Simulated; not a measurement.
# Pt4In2Sr4, a composed functional: a self-consistent calculation at fixed positions

Program: an electronic-structure code (development build), plane waves with its own PAW datasets. The cell is disordered. It was generated, and needn't be a real material.

## Input

Lengths are in Å, energies in eV and positions fractional. Keys for the starting density, mixing and convergence are left out.

```yaml
crystal:
  lattice:
    - [6.211141, -0.737433, 0.87231]
    - [1.065872, 5.768775, -0.690408]
    - [-1.23166, -0.165028, 6.969293]
  atoms:
    - { symbol: Pt, position: [0.951355, 0.518178, 0.231146] }
    - { symbol: Pt, position: [0.032312, 0.274267, 0.888722] }
    - { symbol: Pt, position: [0.116458, 0.003243, 0.146086] }
    - { symbol: Pt, position: [0.604095, 0.204813, 0.881108] }
    - { symbol: In, position: [0.460464, 0.825347, 0.585083] }
    - { symbol: In, position: [0.687657, 0.182588, 0.254886] }
    - { symbol: Sr, position: [0.408555, 0.589775, 0.168664] }
    - { symbol: Sr, position: [0.784889, 0.722902, 0.8923] }
    - { symbol: Sr, position: [0.338587, 0.323985, 0.545973] }
    - { symbol: Sr, position: [0.959467, 0.940825, 0.527846] }
kpoints:
  mp_grid: { grid: [3, 3, 3], shift: [0.0, 0.0, 0.0] }
magnetization:
  spin_polarized: false
scf:
  occupations: { method: fermi_dirac }
  lower_state_search: "off"
hamiltonian:
  pseudopotentials: { kind: paw }
  xc: { exchange: rpw86, correlation: none }
basis:
  ecutwfc: 420
```

## Result

- Free energy: -75155.5074 eV per cell, -7515.5507 eV per atom (its zero depends on the PAW datasets)
- Energy extrapolated to zero smearing: -75155.4214 eV per cell
- Valence electrons: 138
- k-points at the start of the run: 14
- Spin: not polarised

Electrons near each atom are the smooth valence density's integral over a sphere (radii in Å: Pt 1.40, In 1.40, Sr 1.40). The spheres may overlap, only waves up to 11 Å⁻¹ are summed, and the values aren't ionic charges.

| Atom | Electrons |
|---|---|
| Pt 1 | 16.97 |
| Pt 2 | 16.96 |
| Pt 3 | 16.90 |
| Pt 4 | 16.95 |
| In 5 | 11.63 |
| In 6 | 11.65 |
| Sr 7 | 8.18 |
| Sr 8 | 8.17 |
| Sr 9 | 8.17 |
| Sr 10 | 8.20 |

Long-wave Fourier components of the smooth valence density, as its integral over the cell times exp(-iG·r), in electrons:

| h k l | d, Å | Re | Im |
|---|---|---|---|
| 0 0 1 | 6.975 | 20.4 | -11.5 |
| 1 0 0 | 6.306 | 13.5 | 6.87 |
| 0 1 0 | 5.816 | 7.55 | -21.6 |
| 0 1 -1 | 4.889 | -9.81 | -25.5 |
| 1 0 -1 | 4.737 | 17.5 | 24.2 |
| 1 0 1 | 4.621 | 11.5 | -8.23 |
| 1 1 0 | 4.369 | 3.02 | -4.96 |
| 1 -1 0 | 4.188 | -7.40 | 0.30 |
| 0 1 1 | 4.138 | 4.11 | -11.1 |
| 1 1 -1 | 3.967 | 3.33 | 4.20 |
| 1 -1 1 | 3.768 | -15.3 | 1.73 |
| 0 0 2 | 3.487 | -8.69 | -1.24 |
| 1 1 1 | 3.485 | 1.47 | -15.8 |
| 1 -1 -1 | 3.436 | 8.87 | -11.7 |

This state isn't known to be the ground state.
